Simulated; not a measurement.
# Sn2Ag2O6HfB2, r2SCAN: a self-consistent calculation at fixed positions

Program: an electronic-structure code (development build), plane waves with its own PAW datasets. The cell is a stack of two films. It was generated, and needn't be a real material.

## Input

Lengths are in Å, energies in eV and positions fractional. Keys for the starting density, mixing and convergence are left out.

```yaml
crystal:
  lattice:
    - [3.295456, -0.014911, -0.012764]
    - [-1.634813, -2.774562, 0.000642]
    - [-0.068395, 0.035514, 18.053768]
  atoms:
    - { symbol: Sn, position: [0.557279, 0.917738, 0.131841] }
    - { symbol: Sn, position: [0.539768, 0.9085, 0.533785] }
    - { symbol: Ag, position: [0.873438, 0.608044, 0.333201] }
    - { symbol: Ag, position: [0.224557, 0.301045, 0.732164] }
    - { symbol: O, position: [0.864635, 0.607958, 0.195265] }
    - { symbol: O, position: [0.176259, 0.270169, 0.60494] }
    - { symbol: O, position: [0.860722, 0.581325, 0.465683] }
    - { symbol: O, position: [0.185965, 0.208132, 0.064419] }
    - { symbol: O, position: [0.561993, 0.922218, 0.330781] }
    - { symbol: O, position: [0.535275, 0.931167, 0.729564] }
    - { symbol: Hf, position: [0.845064, 0.415269, 0.946361] }
    - { symbol: B, position: [0.448581, 0.729585, 0.852446] }
    - { symbol: B, position: [0.151976, 0.08091, 0.859866] }
kpoints:
  mp_grid: { grid: [6, 6, 1], shift: [0.5, 0.0, 0.0] }
magnetization:
  spin_polarized: false
scf:
  occupations: { method: fermi_dirac, width: 0.0169 }
  lower_state_search: "off"
hamiltonian:
  pseudopotentials: { kind: paw }
  xc: r2scan
basis:
  ecutwfc: 500
```

## Result

- Free energy: -46731.5425 eV per cell, -3594.7340 eV per atom (its zero depends on the PAW datasets)
- Energy extrapolated to zero smearing: -46731.5395 eV per cell
- Valence electrons: 134
- k-points at the start of the run: 18
- Spin: not polarised

Electrons near each atom are the smooth valence density's integral over a sphere (radii in Å: Sn 1.40, Ag 1.40, O 0.95, Hf 1.40, B 1.15). The spheres may overlap, only waves up to 11 Å⁻¹ are summed, and the values aren't ionic charges.

| Atom | Electrons |
|---|---|
| Sn 1 | 12.30 |
| Sn 2 | 12.15 |
| Ag 3 | 18.94 |
| Ag 4 | 19.10 |
| O 5 | 5.64 |
| O 6 | 5.61 |
| O 7 | 5.60 |
| O 8 | 5.65 |
| O 9 | 5.88 |
| O 10 | 5.89 |
| Hf 11 | 24.05 |
| B 12 | 2.91 |
| B 13 | 3.08 |

Long-wave Fourier components of the smooth valence density, as its integral over the cell times exp(-iG·r), in electrons:

| h k l | d, Å | Re | Im |
|---|---|---|---|
| 0 0 1 | 18.053 | 5.51 | 3.39 |
| 0 0 2 | 9.027 | -0.53 | 6.58 |
| 0 0 3 | 6.018 | 14.1 | 0.13 |
| 0 0 4 | 4.513 | 5.45 | 5.38 |
| 0 0 5 | 3.611 | -27.6 | 54.9 |
| 0 0 6 | 3.009 | -0.96 | 4.07 |
| 1 0 0 | 2.847 | 5.66 | 15.0 |
| 1 -1 0 | 2.824 | -14.1 | -0.98 |
| 1 0 -1 | 2.816 | -15.1 | 7.71 |
| 1 0 1 | 2.808 | 29.6 | 3.08 |
| 1 -1 -1 | 2.792 | 7.90 | -12.6 |
| 1 -1 1 | 2.788 | -25.4 | 6.57 |
| 0 1 0 | 2.782 | -12.1 | -3.50 |
| 0 1 -1 | 2.751 | -33.4 | -14.6 |

This state isn't known to be the ground state.
